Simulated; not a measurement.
# Se2Ge2Sc, r2SCAN: a self-consistent calculation at fixed positions

Program: an electronic-structure code (development build), plane waves with its own PAW datasets. The cell is a crystal's, with a point defect. It was generated, and needn't be a real material.

## Input

Lengths are in Å, energies in eV and positions fractional. Keys for the starting density, mixing and convergence are left out.

```yaml
crystal:
  lattice:
    - [3.631274, -0.021222, -0.024173]
    - [-0.021222, 3.618797, -0.011207]
    - [-0.053717, -0.024904, 8.040774]
  atoms:
    - { symbol: Se, position: [0.980058, 0.45319, 0.634159] }
    - { symbol: Se, position: [0.575009, 0.996123, 0.382807] }
    - { symbol: Ge, position: [0.050626, 0.056459, 0.032009] }
    - { symbol: Ge, position: [0.486433, 0.543085, 0.996116] }
    - { symbol: Sc, position: [0.503627, 0.063182, 0.678248] }
kpoints:
  mp_grid: { grid: [5, 5, 3], shift: [0.5, 0.5, 0.0] }
magnetization:
  spin_polarized: false
scf:
  occupations: { method: fermi_dirac, width: 0.048 }
  lower_state_search: "off"
hamiltonian:
  pseudopotentials: { kind: paw }
  xc: r2scan
basis:
  ecutwfc: 500
```

## Result

- Free energy: -21703.0294 eV per cell, -4340.6059 eV per atom (its zero depends on the PAW datasets)
- Energy extrapolated to zero smearing: -21703.0200 eV per cell
- Valence electrons: 71
- k-points at the start of the run: 38
- Spin: not polarised

Electrons near each atom are the smooth valence density's integral over a sphere (radii in Å: Se 1.40, Ge 1.40, Sc 1.40). The spheres may overlap, only waves up to 11 Å⁻¹ are summed, and the values aren't ionic charges.

| Atom | Electrons |
|---|---|
| Se 1 | 15.31 |
| Se 2 | 14.93 |
| Ge 3 | 12.88 |
| Ge 4 | 12.96 |
| Sc 5 | 10.04 |

Long-wave Fourier components of the smooth valence density, as its integral over the cell times exp(-iG·r), in electrons:

| h k l | d, Å | Re | Im |
|---|---|---|---|
| 0 0 1 | 8.040 | 0.42 | 7.71 |
| 0 0 2 | 4.020 | 16.3 | -9.77 |
| 1 0 0 | 3.631 | -6.62 | 2.95 |
| 0 1 0 | 3.619 | 6.90 | -6.97 |
| 1 0 -1 | 3.326 | 0.66 | -16.1 |
| 0 1 -1 | 3.308 | -8.84 | 15.0 |
| 1 0 1 | 3.293 | 3.99 | -1.78 |
| 0 1 1 | 3.292 | -0.10 | -10.0 |
| 1 0 -2 | 2.713 | 4.56 | 15.1 |
| 0 1 -2 | 2.698 | 4.39 | -10.4 |
| 0 1 2 | 2.681 | -8.23 | 13.0 |
| 0 0 3 | 2.680 | 36.4 | -7.92 |
| 1 0 2 | 2.677 | -3.92 | -21.3 |
| 1 -1 0 | 2.578 | -6.45 | 7.63 |

This state isn't known to be the ground state.
